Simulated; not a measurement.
# Hg2Se4Ti, PBEsol: a self-consistent calculation at fixed positions

Program: an electronic-structure code (development build), plane waves with its own PAW datasets. The cell is a known structure type with other elements put in, at an estimated volume. It was generated, and needn't be a real material.

## Input

Lengths are in Å, energies in eV and positions fractional. Keys for the starting density, mixing and convergence are left out.

```yaml
crystal:
  lattice:
    - [0.0, 5.672983, 0.0]
    - [5.672983, 0.0, 0.0]
    - [2.836492, 2.836492, -5.674456]
  atoms:
    - { symbol: Hg, position: [0.5, 0.5, 0.0] }
    - { symbol: Hg, position: [0.25, 0.75, 0.5] }
    - { symbol: Se, position: [0.876, 0.3123, 0.7792] }
    - { symbol: Se, position: [0.6877, 0.6552, 0.2208] }
    - { symbol: Se, position: [0.3448, 0.9085, 0.7792] }
    - { symbol: Se, position: [0.0915, 0.124, 0.2208] }
    - { symbol: Ti, position: [0.75, 0.25, 0.5] }
kpoints:
  mp_grid: { grid: [4, 4, 3], shift: [0.5, 0.5, 0.5] }
magnetization:
  spin_polarized: true
  magnetic_field: 7.35
scf:
  occupations: { method: methfessel_paxton, width: 0.1277 }
hamiltonian:
  pseudopotentials: { kind: paw }
  xc: pbesol
basis:
  ecutwfc: 420
```

## Result

- Free energy: -51509.7911 eV per cell, -7358.5416 eV per atom (its zero depends on the PAW datasets)
- Energy extrapolated to zero smearing: -51509.7911 eV per cell
- Valence electrons: 116
- k-points at the start of the run: 24
- Spin: collinear, with every site's spin moment under 0.01 μB

Electrons near each atom are the smooth valence density's integral over a sphere (radii in Å: Hg 1.40, Se 1.40, Ti 1.40). The spheres may overlap, only waves up to 11 Å⁻¹ are summed, and the values aren't ionic charges.

| Atom | Electrons |
|---|---|
| Hg 1 | 18.70 |
| Hg 2 | 18.58 |
| Se 3 | 15.01 |
| Se 4 | 15.01 |
| Se 5 | 15.01 |
| Se 6 | 15.01 |
| Ti 7 | 10.88 |

Long-wave Fourier components of the smooth valence density, as its integral over the cell times exp(-iG·r), in electrons:

| h k l | d, Å | Re | Im |
|---|---|---|---|
| 0 0 1 | 5.675 | 0.26 | 0.00 |
| 0 1 0 | 5.074 | -8.27 | 3.45 |
| 0 1 1 | 5.074 | -8.27 | -3.45 |
| 1 0 0 | 5.074 | -8.27 | -3.45 |
| 1 0 1 | 5.074 | -8.27 | 3.45 |
| 1 1 1 | 4.011 | -7.19 | 0.00 |
| 1 -1 0 | 4.011 | -7.19 | 0.00 |
| 1 -1 1 | 3.276 | 34.6 | -42.9 |
| 1 -1 -1 | 3.276 | 34.6 | 42.9 |
| 1 1 0 | 3.276 | 34.6 | -42.9 |
| 1 1 2 | 3.276 | 34.6 | 42.9 |
| 0 1 2 | 3.147 | -17.2 | 9.42 |
| 0 1 -1 | 3.147 | -17.2 | -9.42 |
| 1 0 2 | 3.147 | -17.2 | -9.42 |

This state isn't known to be the ground state.
